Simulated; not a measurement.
# AmO2, PBE +U: a self-consistent calculation at fixed positions

Program: an electronic-structure code (development build), plane waves with its own PAW datasets. The cell is a known structure type with other elements put in, at an estimated volume. It was generated, and needn't be a real material.

## Input

Lengths are in Å, energies in eV and positions fractional. Keys for the starting density, mixing and convergence are left out.

```yaml
crystal:
  lattice:
    - [0.0, 2.71261788, 2.71261788]
    - [2.71261788, 0.0, 2.71261788]
    - [2.71261788, 2.71261788, 0.0]
  symmetry: { detect: false, time_reversal: true }
  atoms:
    - { symbol: Am, position: [0.0, 0.0, 0.0], spin: 6.0 }
    - { symbol: O, position: [0.25, 0.25, 0.25] }
    - { symbol: O, position: [0.75, 0.75, 0.75] }
kpoints:
  mp_grid: { grid: [6, 6, 6], shift: [0.0, 0.0, 0.0] }
magnetization:
  spin_polarized: true
scf:
  occupations: { method: gaussian, width: 0.02 }
hamiltonian:
  pseudopotentials: { kind: paw }
  xc: pbe
  hubbard:
    sites: [{ species: Am, l: f, u_eff: 2.13 }]
    projectors: all-electron-ortho-atomic
basis:
  ecutwfc: 420
```

## Result

- Free energy: -16752.4993 eV per cell, -5584.1664 eV per atom (its zero depends on the PAW datasets)
- Energy extrapolated to zero smearing: -16752.4989 eV per cell
- Valence electrons: 29
- k-points at the start of the run: 112
- Spin: collinear
- Total spin moment of the cell: about 5.0 μB

Electrons near each atom are the smooth valence density's integral over a sphere (radii in Å: Am 1.40, O 0.95). The spheres may overlap, only waves up to 11 Å⁻¹ are summed, and the values aren't ionic charges. The spin moments are the program's own, from other spheres that don't overlap.

| Atom | Electrons | Spin moment, μB |
|---|---|---|
| Am 1 | 14.39 | 5.00 |
| O 2 | 5.67 | -0.26 |
| O 3 | 5.67 | -0.26 |

Eigenvalues of the Hubbard occupation matrices (spin up; spin down):

- Am 1 5f: 0.24 0.85 0.85 0.85 0.98 0.98 0.98; 0.02 0.02 0.02 0.03 0.03 0.03 0.10

Long-wave Fourier components of the smooth valence density, as the integral over the cell of the density times exp(-iG·r), in electrons:

| h k l | d, Å | Re | Im |
|---|---|---|---|
| 1 1 1 | 3.132 | 8.99 | 0.00 |
| 0 0 1 | 3.132 | 8.99 | 0.00 |
| 0 1 0 | 3.132 | 8.99 | 0.00 |
| 1 0 0 | 3.132 | 8.99 | 0.00 |
| 0 1 1 | 2.713 | -0.84 | 0.00 |
| 1 0 1 | 2.713 | -0.84 | 0.00 |
| 1 1 0 | 2.713 | -0.84 | 0.00 |
| 1 2 1 | 1.918 | 9.85 | 0.00 |
| 2 1 1 | 1.918 | 9.85 | 0.00 |
| 0 1 -1 | 1.918 | 9.85 | 0.00 |
| 1 0 -1 | 1.918 | 9.85 | 0.00 |
| 1 1 2 | 1.918 | 9.85 | 0.00 |
| 1 -1 0 | 1.918 | 9.85 | 0.00 |
| 0 1 2 | 1.636 | 2.74 | 0.00 |

This state isn't known to be the ground state. An open f shell has many self-consistent states, and a run often ends in a higher one.
